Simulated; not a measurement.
# Cd2Cu2O6, r2SCAN: a self-consistent calculation at fixed positions

Program: an electronic-structure code (development build), plane waves with its own PAW datasets. The cell is a known structure type with other elements put in, at an estimated volume. It was generated, and needn't be a real material.

## Input

Lengths are in Å, energies in eV and positions fractional. Keys for the starting density, mixing and convergence are left out.

```yaml
crystal:
  lattice:
    - [2.32394768, -1.71336469, -4.26968743]
    - [0.0, 2.88727165, -4.26968743]
    - [3.3918853, 1.71336469, 4.26968743]
  atoms:
    - { symbol: Cd, position: [0.342, 0.342, 0.026] }
    - { symbol: Cd, position: [0.658, 0.658, 0.974] }
    - { symbol: Cu, position: [0.156, 0.156, 0.468] }
    - { symbol: Cu, position: [0.844, 0.844, 0.532] }
    - { symbol: O, position: [0.54, 0.97, 0.77] }
    - { symbol: O, position: [0.26, 0.54, 0.77] }
    - { symbol: O, position: [0.97, 0.26, 0.77] }
    - { symbol: O, position: [0.46, 0.03, 0.23] }
    - { symbol: O, position: [0.74, 0.46, 0.23] }
    - { symbol: O, position: [0.03, 0.74, 0.23] }
kpoints:
  mp_grid: { grid: [4, 4, 4], shift: [0.0, 0.0, 0.5] }
magnetization:
  spin_polarized: false
scf:
  occupations: { method: fermi_dirac }
  lower_state_search: "off"
hamiltonian:
  pseudopotentials: { kind: paw }
  xc: r2scan
basis:
  ecutwfc: 500
```

## Result

- Free energy: -33195.0609 eV per cell, -3319.5061 eV per atom (its zero depends on the PAW datasets)
- Energy extrapolated to zero smearing: -33194.9364 eV per cell
- Valence electrons: 114
- k-points at the start of the run: 12
- Spin: not polarised

Electrons near each atom are the smooth valence density's integral over a sphere (radii in Å: Cd 1.40, Cu 1.40, O 0.95). The spheres may overlap, only waves up to 11 Å⁻¹ are summed, and the values aren't ionic charges.

| Atom | Electrons |
|---|---|
| Cd 1 | 19.84 |
| Cd 2 | 19.84 |
| Cu 3 | 18.46 |
| Cu 4 | 18.46 |
| O 5 | 5.67 |
| O 6 | 5.67 |
| O 7 | 5.67 |
| O 8 | 5.67 |
| O 9 | 5.67 |
| O 10 | 5.67 |

Long-wave Fourier components of the smooth valence density, as its integral over the cell times exp(-iG·r), in electrons:

| h k l | d, Å | Re | Im |
|---|---|---|---|
| 0 0 1 | 4.880 | 4.21 | 0.00 |
| 0 1 0 | 4.270 | 0.15 | 0.00 |
| 1 0 0 | 4.270 | 0.15 | 0.00 |
| 1 1 -1 | 4.270 | 0.15 | 0.00 |
| 1 1 0 | 3.811 | -29.8 | 0.00 |
| 1 0 -1 | 3.811 | -29.8 | 0.00 |
| 0 1 -1 | 3.811 | -29.8 | 0.00 |
| 0 1 1 | 2.830 | -32.6 | 0.00 |
| 1 0 1 | 2.830 | -32.6 | 0.00 |
| 1 1 -2 | 2.830 | -32.6 | 0.00 |
| 1 2 -1 | 2.577 | 40.1 | 0.00 |
| 1 -1 0 | 2.577 | 40.1 | 0.00 |
| 2 1 -1 | 2.577 | 40.1 | 0.00 |
| 1 1 1 | 2.448 | -1.43 | 0.00 |

This state isn't known to be the ground state.
